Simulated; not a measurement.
# P4Nb4Zr4, r2SCAN: a self-consistent calculation at fixed positions

Program: an electronic-structure code (development build), plane waves with its own PAW datasets. The cell is a slab in vacuum. It was generated, and needn't be a real material.

## Input

Lengths are in Å, energies in eV and positions fractional. Keys for the starting density, mixing and convergence are left out.

```yaml
crystal:
  lattice:
    - [10.205383, 0.0, 0.0]
    - [-0.027594, 3.458031, 0.0]
    - [0.0, 0.0, 17.508234]
  atoms:
    - { symbol: P, position: [0.489983, 0.238302, 0.115879] }
    - { symbol: P, position: [0.777277, 0.733192, 0.275794] }
    - { symbol: P, position: [0.816991, 0.241862, 0.027155] }
    - { symbol: P, position: [0.105097, 0.745527, 0.186428] }
    - { symbol: Nb, position: [0.621973, 0.232038, 0.242386] }
    - { symbol: Nb, position: [0.412716, 0.76538, 0.026329] }
    - { symbol: Nb, position: [0.195706, 0.25168, 0.278596] }
    - { symbol: Nb, position: [0.982869, 0.754306, 0.055489] }
    - { symbol: Zr, position: [0.204147, 0.240083, 0.092446] }
    - { symbol: Zr, position: [0.687326, 0.719844, 0.109149] }
    - { symbol: Zr, position: [0.911137, 0.233544, 0.195241] }
    - { symbol: Zr, position: [0.38468, 0.739851, 0.209445] }
kpoints:
  mp_grid: { grid: [2, 5, 1], shift: [0.0, 0.5, 0.0] }
magnetization:
  spin_polarized: false
scf:
  occupations: { method: fermi_dirac }
  lower_state_search: "off"
hamiltonian:
  pseudopotentials: { kind: paw }
  xc: r2scan
basis:
  ecutwfc: 500
```

## Result

- Free energy: -38072.8375 eV per cell, -3172.7365 eV per atom (its zero depends on the PAW datasets)
- Energy extrapolated to zero smearing: -38072.6525 eV per cell
- Valence electrons: 120
- k-points at the start of the run: 6
- Spin: not polarised

Electrons near each atom are the smooth valence density's integral over a sphere (radii in Å: P 1.39, Nb 1.40, Zr 1.40). The spheres may overlap, only waves up to 11 Å⁻¹ are summed, and the values aren't ionic charges.

| Atom | Electrons |
|---|---|
| P 1 | 5.16 |
| P 2 | 4.82 |
| P 3 | 4.75 |
| P 4 | 5.11 |
| Nb 5 | 11.49 |
| Nb 6 | 11.34 |
| Nb 7 | 11.31 |
| Nb 8 | 11.41 |
| Zr 9 | 10.18 |
| Zr 10 | 10.19 |
| Zr 11 | 10.16 |
| Zr 12 | 10.19 |

Long-wave Fourier components of the smooth valence density, as the integral over the cell of the density times exp(-iG·r), in electrons:

| h k l | d, Å | Re | Im |
|---|---|---|---|
| 0 0 1 | 17.508 | 58.1 | -81.2 |
| 1 0 0 | 10.205 | -1.26 | -4.27 |
| 1 0 1 | 8.817 | -1.75 | -0.19 |
| 1 0 -1 | 8.817 | 2.20 | -2.56 |
| 0 0 2 | 8.754 | -16.7 | -49.2 |
| 1 0 2 | 6.644 | 4.11 | -2.39 |
| 1 0 -2 | 6.644 | 1.16 | -0.19 |
| 0 0 3 | 5.836 | -3.39 | -1.05 |
| 2 0 0 | 5.103 | -3.45 | 1.44 |
| 1 0 3 | 5.066 | -0.01 | -11.2 |
| 1 0 -3 | 5.066 | 0.93 | -0.30 |
| 2 0 1 | 4.899 | 0.90 | 15.5 |
| 2 0 -1 | 4.899 | 11.8 | 1.49 |
| 2 0 2 | 4.408 | 13.1 | 7.17 |

This state isn't known to be the ground state.
